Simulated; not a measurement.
# Fe2Ni2, r2SCAN +U: a self-consistent calculation at fixed positions

Program: an electronic-structure code (development build), plane waves with its own PAW datasets. The cell is a known structure type with other elements put in, at an estimated volume. It was generated, and needn't be a real material.

## Input

Lengths are in Å, energies in eV and positions fractional. Keys for the starting density, mixing and convergence are left out.

```yaml
crystal:
  lattice:
    - [3.7840257, 0.0, 0.0]
    - [0.0, 3.7840257, 0.0]
    - [0.0, 0.0, 3.1224289]
  atoms:
    - { symbol: Fe, position: [0.0, 0.5, 0.5], spin: 4.0 }
    - { symbol: Fe, position: [0.5, 0.0, 0.5], spin: 4.0 }
    - { symbol: Ni, position: [0.5, 0.5, 0.0], spin: 2.0 }
    - { symbol: Ni, position: [0.0, 0.0, 0.0], spin: 2.0 }
  symmetry: { detect: false, time_reversal: true }
kpoints:
  mp_grid: { grid: [5, 5, 6], shift: [0.0, 0.0, 0.0] }
magnetization:
  spin_polarized: true
scf:
  occupations: { method: gaussian, width: 0.0353 }
  lower_state_search: "off"
hamiltonian:
  pseudopotentials: { kind: paw }
  xc: r2scan
  hubbard:
    projectors: all-electron-ortho-atomic
    sites:
      - { species: Fe, l: d, u: 5.18, j: 0.73 }
      - { species: Ni, l: d, u: 3.56, j: 0.44 }
basis:
  ecutwfc: 500
```

## Result

- Free energy: -20655.8347 eV per cell, -5163.9587 eV per atom (its zero depends on the PAW datasets)
- Energy extrapolated to zero smearing: -20655.8344 eV per cell
- Valence electrons: 68
- k-points at the start of the run: 76
- Spin: collinear
- Total spin moment of the cell: about 8.1 μB

Electrons near each atom are the smooth valence density's integral over a sphere (radii in Å: Fe 1.40, Ni 1.38). The spheres may overlap, only waves up to 11 Å⁻¹ are summed, and the values aren't ionic charges. The spin moments are the program's own, from other spheres that don't overlap.

| Atom | Electrons | Spin moment, μB |
|---|---|---|
| Fe 1 | 15.84 | 3.20 |
| Fe 2 | 15.84 | 3.20 |
| Ni 3 | 18.13 | 0.87 |
| Ni 4 | 18.13 | 0.87 |

Long-wave Fourier components of the smooth valence density, as its integral over the cell times exp(-iG·r), in electrons:

| h k l | d, Å | Re | Im |
|---|---|---|---|
| 0 0 1 | 3.122 | 4.50 | 0.00 |
| 1 1 0 | 2.676 | 4.55 | 0.00 |
| 1 -1 0 | 2.676 | 4.51 | 0.00 |
| 0 1 1 | 2.408 | 0.08 | 0.00 |
| 0 1 -1 | 2.408 | -0.08 | 0.00 |
| 1 0 1 | 2.408 | 0.08 | 0.00 |
| 1 0 -1 | 2.408 | -0.08 | 0.00 |
| 1 1 1 | 2.032 | 38.2 | 0.00 |
| 1 1 -1 | 2.032 | 38.2 | 0.00 |
| 1 -1 1 | 2.032 | 38.2 | 0.00 |
| 1 -1 -1 | 2.032 | 38.2 | 0.00 |
| 0 2 0 | 1.892 | 35.9 | 0.00 |
| 2 0 0 | 1.892 | 35.9 | 0.00 |
| 0 2 1 | 1.618 | 3.79 | 0.00 |

This state isn't known to be the ground state.
